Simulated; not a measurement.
# RuNaO2, PBE: a self-consistent calculation at fixed positions

Program: an electronic-structure code (development build), plane waves with its own PAW datasets. The cell is strained, with displaced atoms. It was generated, and needn't be a real material.

## Input

Lengths are in Å, energies in eV and positions fractional. Keys for the starting density, mixing and convergence are left out.

```yaml
crystal:
  lattice:
    - [1.566721, 2.591737, -0.001302]
    - [-1.471123, 2.536543, 0.014247]
    - [-0.060187, -1.695811, 5.481484]
  atoms:
    - { symbol: Ru, position: [0.495579, 0.45319, 0.487302] }
    - { symbol: Na, position: [0.070605, 0.954285, 0.017437] }
    - { symbol: O, position: [0.193684, 0.225672, 0.71902] }
    - { symbol: O, position: [0.805421, 0.722916, 0.314586] }
kpoints:
  mp_grid: { grid: [7, 7, 4], shift: [0.5, 0.0, 0.5] }
magnetization:
  spin_polarized: false
scf:
  occupations: { method: fermi_dirac }
  lower_state_search: "off"
hamiltonian:
  pseudopotentials: { kind: paw }
  xc: pbe
basis:
  ecutwfc: 420
```

## Result

- Free energy: -8498.8415 eV per cell, -2124.7104 eV per atom (its zero depends on the PAW datasets)
- Energy extrapolated to zero smearing: -8498.7777 eV per cell
- Valence electrons: 37
- k-points at the start of the run: 98
- Spin: not polarised

Electrons near each atom are the smooth valence density's integral over a sphere (radii in Å: Ru 1.40, Na 1.40, O 0.95). The spheres may overlap, only waves up to 11 Å⁻¹ are summed, and the values aren't ionic charges.

| Atom | Electrons |
|---|---|
| Ru 1 | 15.67 |
| Na 2 | 8.53 |
| O 3 | 5.66 |
| O 4 | 5.81 |

Long-wave Fourier components of the smooth valence density, as the integral over the cell of the density times exp(-iG·r), in electrons:

| h k l | d, Å | Re | Im |
|---|---|---|---|
| 0 0 1 | 5.486 | -8.74 | -1.55 |
| 0 0 2 | 2.743 | 8.04 | 1.50 |
| 1 0 0 | 2.619 | 0.03 | -2.96 |
| 0 1 0 | 2.545 | -1.95 | -0.63 |
| 1 0 -1 | 2.532 | 6.15 | -3.33 |
| 1 1 -1 | 2.530 | -2.04 | -2.32 |
| 1 1 0 | 2.451 | 6.29 | 0.35 |
| 0 1 -1 | 2.446 | 6.20 | 2.07 |
| 1 0 1 | 2.225 | 17.1 | -2.83 |
| 0 1 1 | 2.192 | 18.3 | 3.84 |
| 1 1 -2 | 2.170 | 18.2 | 3.77 |
| 1 0 -2 | 2.073 | 0.61 | -0.08 |
| 1 1 1 | 2.027 | 3.32 | -3.53 |
| 0 1 -2 | 2.015 | 2.02 | 3.05 |

This state isn't known to be the ground state.
